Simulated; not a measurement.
# P4Cu4Th2, PBE: a self-consistent calculation at fixed positions

Program: an electronic-structure code (development build), plane waves with its own PAW datasets. The cell is disordered. It was generated, and needn't be a real material.

## Input

Lengths are in Å, energies in eV and positions fractional. Keys for the starting density, mixing and convergence are left out.

```yaml
crystal:
  lattice:
    - [5.880994, 0.599765, 0.015133]
    - [-0.02916, 5.908559, 0.129798]
    - [-0.997558, -0.258276, 5.932828]
  atoms:
    - { symbol: P, position: [0.741436, 0.740756, 0.102179] }
    - { symbol: P, position: [0.683484, 0.021632, 0.676243] }
    - { symbol: P, position: [0.533603, 0.677836, 0.410847] }
    - { symbol: P, position: [0.250078, 0.694425, 0.96049] }
    - { symbol: Cu, position: [0.496082, 0.443571, 0.740916] }
    - { symbol: Cu, position: [0.963744, 0.237356, 0.939831] }
    - { symbol: Cu, position: [0.88352, 0.620327, 0.708405] }
    - { symbol: Cu, position: [0.147472, 0.482812, 0.372263] }
    - { symbol: Th, position: [0.11841, 0.988224, 0.493443] }
    - { symbol: Th, position: [0.561475, 0.20691, 0.207476] }
kpoints:
  mp_grid: { grid: [3, 3, 3], shift: [0.5, 0.0, 0.5] }
magnetization:
  spin_polarized: false
scf:
  occupations: { method: fermi_dirac }
  lower_state_search: "off"
hamiltonian:
  pseudopotentials: { kind: paw }
  xc: pbe
basis:
  ecutwfc: 420
```

## Result

- Free energy: -55991.1633 eV per cell, -5599.1163 eV per atom (its zero depends on the PAW datasets)
- Energy extrapolated to zero smearing: -55991.0619 eV per cell
- Valence electrons: 120
- k-points at the start of the run: 14
- Spin: not polarised

Electrons near each atom are the smooth valence density's integral over a sphere (radii in Å: P 1.39, Cu 1.40, Th 1.40). The spheres may overlap, only waves up to 11 Å⁻¹ are summed, and the values aren't ionic charges.

| Atom | Electrons |
|---|---|
| P 1 | 4.28 |
| P 2 | 4.49 |
| P 3 | 4.55 |
| P 4 | 4.21 |
| Cu 5 | 18.41 |
| Cu 6 | 18.27 |
| Cu 7 | 18.50 |
| Cu 8 | 18.35 |
| Th 9 | 8.49 |
| Th 10 | 8.50 |

Long-wave Fourier components of the smooth valence density, as its integral over the cell times exp(-iG·r), in electrons:

| h k l | d, Å | Re | Im |
|---|---|---|---|
| 0 0 1 | 5.937 | -5.94 | 19.7 |
| 0 1 0 | 5.882 | -33.9 | -10.7 |
| 1 0 0 | 5.803 | 16.1 | 2.94 |
| 1 0 -1 | 4.543 | 20.8 | 12.2 |
| 1 1 0 | 4.341 | -1.76 | 6.09 |
| 0 1 -1 | 4.188 | 12.8 | -2.19 |
| 0 1 1 | 4.170 | 5.79 | -29.0 |
| 1 -1 0 | 3.949 | 4.07 | 5.15 |
| 1 0 1 | 3.844 | -15.5 | 11.7 |
| 1 1 -1 | 3.738 | 2.41 | -25.5 |
| 1 -1 -1 | 3.468 | -21.1 | -6.96 |
| 1 1 1 | 3.310 | 19.6 | -7.33 |
| 1 -1 1 | 3.133 | 17.4 | 26.2 |
| 0 0 2 | 2.969 | -14.6 | 13.3 |

This state isn't known to be the ground state.
